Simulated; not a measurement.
# As2Si2V2, a composed functional: a self-consistent calculation at fixed positions

Program: an electronic-structure code (development build), plane waves with its own PAW datasets. The cell is a known structure type with other elements put in, then strained and with its atoms displaced. It was generated, and needn't be a real material.

## Input

Lengths are in Å, energies in eV and positions fractional. Keys for the starting density, mixing and convergence are left out.

```yaml
crystal:
  lattice:
    - [3.377441, 0.05132, 0.041608]
    - [0.05132, 3.412683, 0.008146]
    - [0.094152, 0.018434, 7.542282]
  atoms:
    - { symbol: As, position: [0.265035, 0.278034, 0.606605] }
    - { symbol: As, position: [0.718954, 0.768727, 0.39487] }
    - { symbol: Si, position: [0.772786, 0.215025, 0.984271] }
    - { symbol: Si, position: [0.25778, 0.729225, 0.999719] }
    - { symbol: V, position: [0.26874, 0.262848, 0.24235], spin: 2.0 }
    - { symbol: V, position: [0.765955, 0.769842, 0.765198], spin: 2.0 }
kpoints:
  mp_grid: { grid: [3, 3, 1], shift: [0, 0, 0] }
magnetization:
  spin_polarized: true
scf:
  occupations: { method: fermi_dirac }
hamiltonian:
  pseudopotentials: { kind: paw }
  xc: { exchange: pbe, correlation: pbe, exx: { coeff: 0.135 } }
basis:
  ecutwfc: 420
```

## Result

The hybrid ran on the mesh above. Its free energy and density were then corrected to a 5×5×3 mesh, by adding the change that a PBE run showed between the two meshes.

- Free energy: -16811.3420 eV per cell, -2801.8903 eV per atom (its zero depends on the PAW datasets)
- Valence electrons: 64
- k-points at the start of the run: 5
- Spin: collinear, with every site's spin moment under 0.01 μB

Electrons near each atom are the smooth valence density's integral over a sphere (radii in Å: As 1.40, Si 1.40, V 1.40). The spheres may overlap, only waves up to 11 Å⁻¹ are summed, and the values aren't ionic charges.

| Atom | Electrons |
|---|---|
| As 1 | 14.12 |
| As 2 | 14.14 |
| Si 3 | 4.06 |
| Si 4 | 4.02 |
| V 5 | 12.40 |
| V 6 | 12.60 |

Long-wave Fourier components of the smooth valence density, as its integral over the cell times exp(-iG·r), in electrons:

| h k l | d, Å | Re | Im |
|---|---|---|---|
| 0 0 1 | 7.540 | -13.6 | 0.39 |
| 0 0 2 | 3.770 | -10.1 | 1.24 |
| 0 1 0 | 3.412 | -0.07 | 0.10 |
| 1 0 0 | 3.376 | -3.13 | -0.12 |
| 0 1 1 | 3.113 | -3.73 | 0.25 |
| 1 0 1 | 3.110 | -2.13 | 2.98 |
| 0 1 -1 | 3.103 | 5.01 | 0.38 |
| 1 0 -1 | 3.053 | 6.94 | -2.03 |
| 1 0 2 | 2.546 | -19.8 | -0.43 |
| 0 1 2 | 2.535 | -19.4 | 3.16 |
| 0 1 -2 | 2.524 | 18.7 | -2.51 |
| 0 0 3 | 2.514 | 5.18 | 0.29 |
| 1 0 -2 | 2.485 | 18.6 | 0.78 |
| 1 1 0 | 2.437 | -29.5 | 4.69 |

This state isn't known to be the ground state.
